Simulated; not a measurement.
# O6Ba2YRu, r2SCAN: a self-consistent calculation at fixed positions

Program: an electronic-structure code (development build), plane waves with its own PAW datasets. The cell is a slab in vacuum. It was generated, and needn't be a real material.

## Input

Lengths are in Å, energies in eV and positions fractional. Keys for the starting density, mixing and convergence are left out.

```yaml
crystal:
  lattice:
    - [5.813733, 0.0, 0.0]
    - [2.856904, 5.131551, 0.0]
    - [0.0, 0.0, 20.7866209]
  atoms:
    - { symbol: O, position: [0.953896, 0.477326, 0.53347956] }
    - { symbol: O, position: [0.478025, 0.943966, 0.53913402] }
    - { symbol: O, position: [0.299232, 0.785582, 0.41007063] }
    - { symbol: O, position: [0.771973, 0.327012, 0.40891687] }
    - { symbol: O, position: [0.295975, 0.334212, 0.40901935] }
    - { symbol: O, position: [0.9499, 0.923277, 0.53138816] }
    - { symbol: Ba, position: [0.448674, 0.466786, 0.53253146] }
    - { symbol: Ba, position: [0.771223, 0.788119, 0.41689279] }
    - { symbol: "Y", position: [0.14923, 0.120647, 0.47364586] }
    - { symbol: Ru, position: [0.775095, 0.78128, 0.59108313] }
kpoints:
  mp_grid: { grid: [4, 4, 1], shift: [0.0, 0.0, 0.0] }
magnetization:
  spin_polarized: false
scf:
  occupations: { method: fermi_dirac }
  lower_state_search: "off"
hamiltonian:
  pseudopotentials: { kind: paw }
  xc: r2scan
efield:
  axis: 3
  dipole_correction: true
  amplitude: 0.01
basis:
  ecutwfc: 500
```

## Result

- Free energy: -25089.9670 eV per cell, -2508.9967 eV per atom (its zero depends on the PAW datasets)
- Energy extrapolated to zero smearing: -25089.7401 eV per cell
- Valence electrons: 83
- k-points at the start of the run: 10
- Spin: not polarised

Electrons near each atom are the smooth valence density's integral over a sphere (radii in Å: O 0.95, Ba 1.40, Y 1.40, Ru 1.40). The spheres may overlap, only waves up to 11 Å⁻¹ are summed, and the values aren't ionic charges.

| Atom | Electrons |
|---|---|
| O 1 | 5.65 |
| O 2 | 5.73 |
| O 3 | 5.47 |
| O 4 | 5.41 |
| O 5 | 5.42 |
| O 6 | 5.60 |
| Ba 7 | 7.34 |
| Ba 8 | 7.33 |
| Y 9 | 9.15 |
| Ru 10 | 15.31 |

Long-wave Fourier components of the smooth valence density, as its integral over the cell times exp(-iG·r), in electrons:

| h k l | d, Å | Re | Im |
|---|---|---|---|
| 0 0 1 | 20.787 | -74.5 | -2.04 |
| 0 0 2 | 10.393 | 52.0 | 2.48 |
| 0 0 3 | 6.929 | -23.8 | -0.36 |
| 0 0 4 | 5.197 | -1.07 | -4.11 |
| 0 1 0 | 5.132 | 4.09 | 11.6 |
| 1 0 0 | 5.080 | 4.26 | 8.11 |
| 1 1 0 | 5.037 | -14.0 | -0.90 |
| 0 1 1 | 4.982 | -11.7 | -7.45 |
| 0 1 -1 | 4.982 | 3.61 | -11.2 |
| 1 0 1 | 4.934 | -12.0 | -5.04 |
| 1 0 -1 | 4.934 | 3.55 | -7.04 |
| 1 1 1 | 4.896 | 8.12 | -5.42 |
| 1 1 -1 | 4.896 | 15.9 | 8.43 |
| 0 1 2 | 4.601 | 16.8 | 0.75 |

This state isn't known to be the ground state.
